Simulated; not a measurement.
# O8S2Ni2, r2SCAN: a self-consistent calculation at fixed positions

Program: an electronic-structure code (development build), plane waves with its own PAW datasets. The cell is strained, with displaced atoms. It was generated, and needn't be a real material.

## Input

Lengths are in Å, energies in eV and positions fractional. Keys for the starting density, mixing and convergence are left out.

```yaml
crystal:
  lattice:
    - [2.396584, 3.935793, 0.043983]
    - [2.519738, -4.016749, 0.033148]
    - [-0.09483, -0.008757, -6.669648]
  atoms:
    - { symbol: O, position: [0.265334, 0.761671, 0.960547] }
    - { symbol: O, position: [0.726498, 0.248231, 0.473238] }
    - { symbol: O, position: [0.745358, 0.226407, 0.057848] }
    - { symbol: O, position: [0.246431, 0.749188, 0.542988] }
    - { symbol: S, position: [0.361902, 0.648848, 0.753395] }
    - { symbol: S, position: [0.643944, 0.395038, 0.252691] }
    - { symbol: Ni, position: [0.03238, 0.025368, 0.978503] }
    - { symbol: Ni, position: [0.99094, 0.996964, 0.501157] }
    - { symbol: O, position: [0.726933, 0.744728, 0.748688] }
    - { symbol: O, position: [0.268631, 0.228499, 0.258017] }
    - { symbol: O, position: [0.808576, 0.698265, 0.275107] }
    - { symbol: O, position: [0.190783, 0.277692, 0.743483] }
kpoints:
  mp_grid: { grid: [5, 4, 3], shift: [0.0, 0.0, 0.0] }
magnetization:
  spin_polarized: false
scf:
  occupations: { method: tetrahedron }
  lower_state_search: "off"
hamiltonian:
  pseudopotentials: { kind: paw }
  xc: r2scan
basis:
  ecutwfc: 500
```

## Result

- Free energy: -18038.1828 eV per cell, -1503.1819 eV per atom (its zero depends on the PAW datasets)
- Valence electrons: 96
- k-points at the start of the run: 31
- Spin: not polarised

Electrons near each atom are the smooth valence density's integral over a sphere (radii in Å: O 0.95, S 1.32, Ni 1.38). The spheres may overlap, only waves up to 11 Å⁻¹ are summed, and the values aren't ionic charges.

| Atom | Electrons |
|---|---|
| O 1 | 5.75 |
| O 2 | 5.65 |
| O 3 | 5.69 |
| O 4 | 5.72 |
| S 5 | 8.17 |
| S 6 | 9.10 |
| Ni 7 | 17.66 |
| Ni 8 | 17.71 |
| O 9 | 5.88 |
| O 10 | 5.86 |
| O 11 | 6.25 |
| O 12 | 5.88 |

Long-wave Fourier components of the smooth valence density, as its integral over the cell times exp(-iG·r), in electrons:

| h k l | d, Å | Re | Im |
|---|---|---|---|
| 0 0 1 | 6.667 | -1.87 | 2.39 |
| 0 1 0 | 4.240 | 24.6 | -1.77 |
| 1 0 0 | 4.121 | 26.7 | -2.07 |
| 1 -1 0 | 3.975 | 26.8 | -1.56 |
| 0 1 -1 | 3.618 | 10.2 | -4.77 |
| 1 0 -1 | 3.548 | -9.84 | -6.27 |
| 0 1 1 | 3.540 | -8.11 | -0.21 |
| 1 0 1 | 3.464 | 8.32 | -2.37 |
| 1 -1 -1 | 3.419 | 11.4 | -1.29 |
| 1 -1 1 | 3.409 | -13.1 | 2.75 |
| 0 0 2 | 3.334 | 20.1 | 3.47 |
| 0 1 -2 | 2.652 | 31.2 | -4.14 |
| 1 0 -2 | 2.627 | 23.1 | -4.87 |
| 0 1 2 | 2.591 | 27.4 | 0.97 |

This state isn't known to be the ground state.
